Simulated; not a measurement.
# Al4Se4, r2SCAN with spin-orbit coupling: a self-consistent calculation at fixed positions

Program: an electronic-structure code (development build), plane waves with its own PAW datasets. The cell is a known structure type with other elements put in, then strained and with its atoms displaced. It was generated, and needn't be a real material.

## Input

Lengths are in Å, energies in eV and positions fractional. Keys for the starting density, mixing and convergence are left out.

```yaml
crystal:
  lattice:
    - [6.459373, 0.041876, 0.080084]
    - [0.022642, 3.323354, -0.039416]
    - [0.07711, -0.070191, 6.115199]
  atoms:
    - { symbol: Al, position: [0.001826, 0.220447, 0.794575] }
    - { symbol: Al, position: [0.500309, 0.786375, 0.313045] }
    - { symbol: Al, position: [0.528964, 0.337151, 0.712592] }
    - { symbol: Al, position: [0.969335, 0.682419, 0.183422] }
    - { symbol: Se, position: [0.231251, 0.188863, 0.397688] }
    - { symbol: Se, position: [0.302546, 0.714668, 0.893509] }
    - { symbol: Se, position: [0.72391, 0.305693, 0.050432] }
    - { symbol: Se, position: [0.756534, 0.697628, 0.553594] }
kpoints:
  mp_grid: { grid: [3, 5, 3], shift: [0.5, 0.0, 0.5] }
magnetization:
  noncollinear: true
  spin_orbit: true
scf:
  occupations: { method: fermi_dirac, width: 0.0454 }
hamiltonian:
  pseudopotentials: { kind: paw_fr }
  xc: r2scan
basis:
  ecutwfc: 500
```

## Result

- Free energy: -24059.1906 eV per cell, -3007.3988 eV per atom (its zero depends on the PAW datasets)
- Energy extrapolated to zero smearing: -24059.1817 eV per cell
- Valence electrons: 76
- k-points at the start of the run: 23
- Spin: spinor wavefunctions, with every site's spin moment under 0.01 μB

Electrons near each atom are the smooth valence density's integral over a sphere (radii in Å: Al 1.40, Se 1.40). The spheres may overlap, only waves up to 11 Å⁻¹ are summed, and the values aren't ionic charges.

| Atom | Electrons |
|---|---|
| Al 1 | 2.21 |
| Al 2 | 2.52 |
| Al 3 | 2.83 |
| Al 4 | 2.37 |
| Se 5 | 15.31 |
| Se 6 | 15.39 |
| Se 7 | 15.55 |
| Se 8 | 15.56 |

Long-wave Fourier components of the smooth valence density, as its integral over the cell times exp(-iG·r), in electrons:

| h k l | d, Å | Re | Im |
|---|---|---|---|
| 1 0 0 | 6.457 | -4.79 | 1.29 |
| 0 0 1 | 6.112 | 0.02 | 0.78 |
| 1 0 1 | 4.496 | -5.73 | -2.04 |
| 1 0 -1 | 4.384 | -4.94 | 3.37 |
| 0 1 0 | 3.322 | -6.36 | 0.71 |
| 2 0 0 | 3.229 | -39.8 | 1.65 |
| 0 0 2 | 3.056 | 21.6 | 7.93 |
| 1 1 0 | 2.971 | 1.62 | -11.7 |
| 0 1 -1 | 2.948 | 12.2 | 0.95 |
| 1 -1 0 | 2.938 | 1.99 | -6.41 |
| 0 1 1 | 2.891 | -22.8 | -6.97 |
| 2 0 1 | 2.885 | -4.43 | 3.91 |
| 2 0 -1 | 2.826 | 8.67 | 2.48 |
| 1 0 2 | 2.790 | 30.8 | 9.65 |

This state isn't known to be the ground state.
